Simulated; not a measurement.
# Rh6Hg4Yb, a composed functional: a self-consistent calculation at fixed positions

Program: an electronic-structure code (development build), plane waves with its own PAW datasets. The cell is a known structure type with other elements put in, then strained and with its atoms displaced. It was generated, and needn't be a real material.

## Input

Lengths are in Å, energies in eV and positions fractional. Keys for the starting density, mixing and convergence are left out.

```yaml
crystal:
  lattice:
    - [7.28795, -0.000485, 0.042024]
    - [-3.644395, 6.342502, -0.001651]
    - [0.021892, 0.011646, 3.824544]
  atoms:
    - { symbol: Rh, position: [0.203591, 0.809455, 0.494524] }
    - { symbol: Rh, position: [0.612058, 0.816082, 0.495927] }
    - { symbol: Rh, position: [0.181568, 0.384143, 0.493147] }
    - { symbol: Hg, position: [0.811529, 0.192365, 0.463179] }
    - { symbol: Hg, position: [0.376282, 0.17798, 0.51052] }
    - { symbol: Hg, position: [0.819464, 0.654459, 0.490081] }
    - { symbol: Hg, position: [0.331196, 0.665849, 0.959834] }
    - { symbol: Yb, position: [0.008173, 0.992635, 0.001598] }
    - { symbol: Rh, position: [0.535057, 0.434659, 0.006946] }
    - { symbol: Rh, position: [0.920405, 0.460503, 0.024449] }
    - { symbol: Rh, position: [0.532112, 0.064304, 0.961069] }
kpoints:
  mp_grid: { grid: [3, 3, 5], shift: [0.0, 0.0, 0.5] }
magnetization:
  spin_polarized: false
scf:
  occupations: { method: fermi_dirac }
  lower_state_search: standard
hamiltonian:
  pseudopotentials: { kind: paw }
  xc: { exchange: r2scan, correlation: pbe }
basis:
  ecutwfc: 500
```

## Result

- Free energy: -107590.5160 eV per cell, -9780.9560 eV per atom (its zero depends on the PAW datasets)
- Energy extrapolated to zero smearing: -107590.2905 eV per cell
- Valence electrons: 206
- k-points at the start of the run: 23
- Spin: not polarised

Electrons near each atom are the smooth valence density's integral over a sphere (radii in Å: Rh 1.40, Hg 1.40, Yb 1.40). The spheres may overlap, only waves up to 11 Å⁻¹ are summed, and the values aren't ionic charges.

| Atom | Electrons |
|---|---|
| Rh 1 | 16.69 |
| Rh 2 | 16.66 |
| Rh 3 | 16.55 |
| Hg 4 | 19.30 |
| Hg 5 | 19.30 |
| Hg 6 | 19.19 |
| Hg 7 | 19.20 |
| Yb 8 | 22.10 |
| Rh 9 | 16.43 |
| Rh 10 | 16.49 |
| Rh 11 | 16.60 |

Long-wave Fourier components of the smooth valence density, as its integral over the cell times exp(-iG·r), in electrons:

| h k l | d, Å | Re | Im |
|---|---|---|---|
| 0 1 0 | 6.342 | 2.24 | 0.61 |
| 1 -1 0 | 6.319 | -6.34 | -2.89 |
| 1 0 0 | 6.318 | -2.84 | -1.43 |
| 0 0 1 | 3.824 | -11.5 | -0.56 |
| 1 -2 0 | 3.658 | 6.34 | -4.75 |
| 1 1 0 | 3.657 | 1.92 | 1.81 |
| 2 -1 0 | 3.644 | 7.69 | 2.29 |
| 1 0 1 | 3.291 | 5.15 | -10.6 |
| 0 1 1 | 3.284 | -7.36 | 2.54 |
| 1 -1 1 | 3.282 | -1.64 | -3.17 |
| 0 1 -1 | 3.266 | -0.33 | -3.02 |
| 1 -1 -1 | 3.262 | -0.90 | -0.95 |
| 1 0 -1 | 3.253 | -8.56 | 5.09 |
| 0 2 0 | 3.171 | -1.41 | -8.22 |

This state isn't known to be the ground state.
